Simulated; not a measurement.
# SnAuMg, r2SCAN: a self-consistent calculation at fixed positions

Program: an electronic-structure code (development build), plane waves with its own PAW datasets. The cell is disordered. It was generated, and needn't be a real material.

## Input

Lengths are in Å, energies in eV and positions fractional. Keys for the starting density, mixing and convergence are left out.

```yaml
crystal:
  lattice:
    - [4.034591, -0.10833, 0.86722]
    - [0.158606, 4.254797, 0.4119]
    - [-0.065751, 0.355343, 4.335895]
  atoms:
    - { symbol: Sn, position: [0.920922, 0.132525, 0.378454] }
    - { symbol: Au, position: [0.087359, 0.542502, 0.764293] }
    - { symbol: Mg, position: [0.512941, 0.911625, 0.999908] }
kpoints:
  mp_grid: { grid: [5, 4, 4], shift: [0.0, 0.0, 0.0] }
magnetization:
  spin_polarized: false
scf:
  occupations: { method: fermi_dirac }
  lower_state_search: "off"
hamiltonian:
  pseudopotentials: { kind: paw }
  xc: r2scan
basis:
  ecutwfc: 500
```

## Result

- Free energy: -21128.6544 eV per cell, -7042.8848 eV per atom (its zero depends on the PAW datasets)
- Energy extrapolated to zero smearing: -21128.6353 eV per cell
- Valence electrons: 43
- k-points at the start of the run: 42
- Spin: not polarised

Electrons near each atom are the smooth valence density's integral over a sphere (radii in Å: Sn 1.40, Au 1.40, Mg 1.40). The spheres may overlap, only waves up to 11 Å⁻¹ are summed, and the values aren't ionic charges.

| Atom | Electrons |
|---|---|
| Sn 1 | 12.22 |
| Au 2 | 17.82 |
| Mg 3 | 8.83 |

Long-wave Fourier components of the smooth valence density, as its integral over the cell times exp(-iG·r), in electrons:

| h k l | d, Å | Re | Im |
|---|---|---|---|
| 0 1 0 | 4.210 | -0.42 | 0.50 |
| 0 0 1 | 4.204 | 1.90 | 7.56 |
| 1 0 0 | 4.051 | 13.3 | -2.10 |
| 0 1 1 | 3.274 | -6.97 | -7.43 |
| 1 0 1 | 3.241 | -2.41 | 2.37 |
| 1 -1 0 | 2.925 | -14.7 | 15.0 |
| 1 1 0 | 2.914 | -6.53 | 2.60 |
| 1 1 1 | 2.749 | -21.3 | -12.8 |
| 0 1 -1 | 2.746 | 7.87 | 21.7 |
| 1 0 -1 | 2.674 | -18.2 | -6.96 |
| 1 -1 1 | 2.420 | -5.22 | -10.6 |
| 1 -1 -1 | 2.383 | -8.75 | 9.24 |
| 1 1 -1 | 2.150 | -2.73 | 8.23 |
| 0 2 0 | 2.105 | 8.74 | -4.15 |

This state isn't known to be the ground state.
